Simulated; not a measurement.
# K2I6Pt, PBEsol: a self-consistent calculation at fixed positions

Program: an electronic-structure code (development build), plane waves with its own PAW datasets. The cell is a known structure type with other elements put in, at an estimated volume. It was generated, and needn't be a real material.

## Input

Lengths are in Å, energies in eV and positions fractional. Keys for the starting density, mixing and convergence are left out.

```yaml
crystal:
  lattice:
    - [0.0, 5.479436, 5.479436]
    - [5.479436, 0.0, 5.479436]
    - [5.479436, 5.479436, 0.0]
  atoms:
    - { symbol: K, position: [0.25, 0.25, 0.25] }
    - { symbol: K, position: [0.75, 0.75, 0.75] }
    - { symbol: I, position: [0.2392, 0.2392, 0.7608] }
    - { symbol: I, position: [0.7608, 0.7608, 0.2392] }
    - { symbol: I, position: [0.7608, 0.2392, 0.2392] }
    - { symbol: I, position: [0.2392, 0.7608, 0.7608] }
    - { symbol: I, position: [0.2392, 0.7608, 0.2392] }
    - { symbol: I, position: [0.7608, 0.2392, 0.7608] }
    - { symbol: Pt, position: [0.0, 0.0, 0.0] }
kpoints:
  mp_grid: { grid: [3, 3, 3], shift: [0.0, 0.0, 0.0] }
magnetization:
  spin_polarized: false
scf:
  occupations: { method: fermi_dirac }
  lower_state_search: "off"
hamiltonian:
  pseudopotentials: { kind: paw }
  xc: pbesol
basis:
  ecutwfc: 420
```

## Result

- Free energy: -60016.1858 eV per cell, -6668.4651 eV per atom (its zero depends on the PAW datasets)
- Energy extrapolated to zero smearing: -60016.1743 eV per cell
- Valence electrons: 138
- k-points at the start of the run: 4
- Spin: not polarised

Electrons near each atom are the smooth valence density's integral over a sphere (radii in Å: K 1.40, I 1.40, Pt 1.40). The spheres may overlap, only waves up to 11 Å⁻¹ are summed, and the values aren't ionic charges.

| Atom | Electrons |
|---|---|
| K 1 | 7.78 |
| K 2 | 7.78 |
| I 3 | 15.11 |
| I 4 | 15.11 |
| I 5 | 15.11 |
| I 6 | 15.11 |
| I 7 | 15.11 |
| I 8 | 15.11 |
| Pt 9 | 17.15 |

Long-wave Fourier components of the smooth valence density, as its integral over the cell times exp(-iG·r), in electrons:

| h k l | d, Å | Re | Im |
|---|---|---|---|
| 0 1 0 | 6.327 | 21.9 | 0.00 |
| 1 0 0 | 6.327 | 21.9 | 0.00 |
| 1 1 1 | 6.327 | 21.9 | 0.00 |
| 0 0 1 | 6.327 | 21.9 | 0.00 |
| 0 1 1 | 5.479 | 29.5 | 0.00 |
| 1 0 1 | 5.479 | 29.5 | 0.00 |
| 1 1 0 | 5.479 | 29.5 | 0.00 |
| 1 -1 0 | 3.874 | 1.00 | 0.00 |
| 1 2 1 | 3.874 | 1.00 | 0.00 |
| 2 1 1 | 3.874 | 1.00 | 0.00 |
| 0 1 -1 | 3.874 | 1.00 | 0.00 |
| 1 0 -1 | 3.874 | 1.00 | 0.00 |
| 1 1 2 | 3.874 | 1.00 | 0.00 |
| 0 2 1 | 3.304 | 10.3 | 0.00 |

This state isn't known to be the ground state.
